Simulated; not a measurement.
# In2Ag2Se4, PBE: a self-consistent calculation at fixed positions

Program: an electronic-structure code (development build), plane waves with its own PAW datasets. The cell is a known structure type with other elements put in, then strained and with its atoms displaced. It was generated, and needn't be a real material.

## Input

Lengths are in Å, energies in eV and positions fractional. Keys for the starting density, mixing and convergence are left out.

```yaml
crystal:
  lattice:
    - [0.089512, 6.166894, -0.010798]
    - [6.155539, 0.089512, -0.045426]
    - [3.165809, 3.138492, -6.054256]
  atoms:
    - { symbol: In, position: [0.527353, 0.466358, 0.017677] }
    - { symbol: In, position: [0.262594, 0.761716, 0.473503] }
    - { symbol: Ag, position: [0.022418, 0.020084, 0.99149] }
    - { symbol: Ag, position: [0.770268, 0.264188, 0.497842] }
    - { symbol: Se, position: [0.384372, 0.375411, 0.738201] }
    - { symbol: Se, position: [0.596701, 0.108748, 0.244544] }
    - { symbol: Se, position: [0.845446, 0.828797, 0.779574] }
    - { symbol: Se, position: [0.14683, 0.601509, 0.253149] }
kpoints:
  mp_grid: { grid: [4, 4, 3], shift: [0.5, 0.0, 0.0] }
magnetization:
  spin_polarized: false
scf:
  occupations: { method: fermi_dirac, width: 0.0101 }
  lower_state_search: "off"
hamiltonian:
  pseudopotentials: { kind: paw }
  xc: pbe
basis:
  ecutwfc: 420
```

## Result

- Free energy: -48255.2405 eV per cell, -6031.9051 eV per atom (its zero depends on the PAW datasets)
- Energy extrapolated to zero smearing: -48255.2405 eV per cell
- Valence electrons: 128
- k-points at the start of the run: 24
- Spin: not polarised

Electrons near each atom are the smooth valence density's integral over a sphere (radii in Å: In 1.40, Ag 1.40, Se 1.40). The spheres may overlap, only waves up to 11 Å⁻¹ are summed, and the values aren't ionic charges.

| Atom | Electrons |
|---|---|
| In 1 | 11.66 |
| In 2 | 11.48 |
| Ag 3 | 17.97 |
| Ag 4 | 18.02 |
| Se 5 | 15.03 |
| Se 6 | 15.27 |
| Se 7 | 15.04 |
| Se 8 | 15.07 |

Long-wave Fourier components of the smooth valence density, as the integral over the cell of the density times exp(-iG·r), in electrons:

| h k l | d, Å | Re | Im |
|---|---|---|---|
| 0 0 1 | 6.026 | 1.87 | -2.54 |
| 0 1 1 | 5.513 | 8.05 | 3.31 |
| 1 0 1 | 5.495 | -0.08 | -0.72 |
| 1 0 0 | 5.481 | 1.61 | 4.43 |
| 0 1 0 | 5.448 | 1.68 | -8.29 |
| 1 1 1 | 4.420 | -0.13 | -1.00 |
| 1 -1 0 | 4.293 | -0.21 | -2.58 |
| 1 1 2 | 3.586 | 50.8 | -52.4 |
| 1 1 0 | 3.542 | 35.9 | 38.6 |
| 1 -1 -1 | 3.510 | 41.2 | -52.6 |
| 1 -1 1 | 3.483 | 48.9 | 44.0 |
| 0 1 2 | 3.386 | 0.10 | -4.70 |
| 1 0 2 | 3.370 | 10.7 | 14.3 |
| 1 0 -1 | 3.361 | 11.1 | -5.28 |

This state isn't known to be the ground state.
